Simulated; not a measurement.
# C2O10Lu2Na2, r2SCAN: a self-consistent calculation at fixed positions

Program: an electronic-structure code (development build), plane waves with its own PAW datasets. The cell is a known structure type with other elements put in, at an estimated volume. It was generated, and needn't be a real material.

## Input

Lengths are in Å, energies in eV and positions fractional. Keys for the starting density, mixing and convergence are left out.

```yaml
crystal:
  lattice:
    - [4.908545, 0.0, 0.0]
    - [0.0, 10.795564, 0.0]
    - [0.0, 0.0, 4.415264]
  atoms:
    - { symbol: C, position: [0.0, 0.5, 0.452] }
    - { symbol: C, position: [0.5, 0.0, 0.548] }
    - { symbol: O, position: [0.257, 0.0, 0.708] }
    - { symbol: O, position: [0.757, 0.5, 0.292] }
    - { symbol: O, position: [0.743, 0.0, 0.708] }
    - { symbol: O, position: [0.243, 0.5, 0.292] }
    - { symbol: O, position: [0.0, 0.802, 0.25] }
    - { symbol: O, position: [0.5, 0.302, 0.75] }
    - { symbol: O, position: [0.0, 0.198, 0.25] }
    - { symbol: O, position: [0.5, 0.698, 0.75] }
    - { symbol: O, position: [0.5, 0.0, 0.24] }
    - { symbol: O, position: [0.0, 0.5, 0.76] }
    - { symbol: Lu, position: [0.0, 0.0, 0.25] }
    - { symbol: Lu, position: [0.5, 0.5, 0.75] }
    - { symbol: Na, position: [0.0, 0.25, 0.75] }
    - { symbol: Na, position: [0.5, 0.75, 0.25] }
kpoints:
  mp_grid: { grid: [4, 2, 4], shift: [0.5, 0.5, 0.0] }
magnetization:
  spin_polarized: false
scf:
  occupations: { method: fermi_dirac }
  lower_state_search: "off"
hamiltonian:
  pseudopotentials: { kind: paw }
  xc: r2scan
basis:
  ecutwfc: 500
```

## Result

- Free energy: -38651.5935 eV per cell, -2415.7246 eV per atom (its zero depends on the PAW datasets)
- Energy extrapolated to zero smearing: -38651.2786 eV per cell
- Valence electrons: 136
- k-points at the start of the run: 6
- Spin: not polarised

Electrons near each atom are the smooth valence density's integral over a sphere (radii in Å: C 1.06, O 0.95, Lu 1.40, Na 1.40). The spheres may overlap, only waves up to 11 Å⁻¹ are summed, and the values aren't ionic charges.

| Atom | Electrons |
|---|---|
| C 1 | 5.02 |
| C 2 | 5.02 |
| O 3 | 5.81 |
| O 4 | 5.81 |
| O 5 | 5.81 |
| O 6 | 5.81 |
| O 7 | 5.40 |
| O 8 | 5.40 |
| O 9 | 5.45 |
| O 10 | 5.45 |
| O 11 | 5.85 |
| O 12 | 5.85 |
| Lu 13 | 22.89 |
| Lu 14 | 22.89 |
| Na 15 | 8.34 |
| Na 16 | 8.34 |

Long-wave Fourier components of the smooth valence density, as its integral over the cell times exp(-iG·r), in electrons:

| h k l | d, Å | Re | Im |
|---|---|---|---|
| 0 2 0 | 5.398 | 48.7 | -0.03 |
| 1 1 0 | 4.468 | 30.5 | -15.1 |
| 1 -1 0 | 4.468 | 30.5 | 15.1 |
| 0 0 1 | 4.415 | -10.1 | 0.00 |
| 0 1 1 | 4.087 | 14.7 | -35.0 |
| 0 1 -1 | 4.087 | -14.7 | 35.0 |
| 0 2 1 | 3.418 | -8.81 | -0.01 |
| 0 2 -1 | 3.418 | -8.81 | -0.01 |
| 1 0 1 | 3.283 | 0.00 | -33.6 |
| 1 0 -1 | 3.283 | 0.00 | 33.6 |
| 1 1 1 | 3.141 | 3.36 | 0.01 |
| 1 1 -1 | 3.141 | 3.36 | 0.01 |
| 1 -1 1 | 3.141 | 3.36 | -0.01 |
| 1 -1 -1 | 3.141 | 3.36 | -0.01 |

This state isn't known to be the ground state.
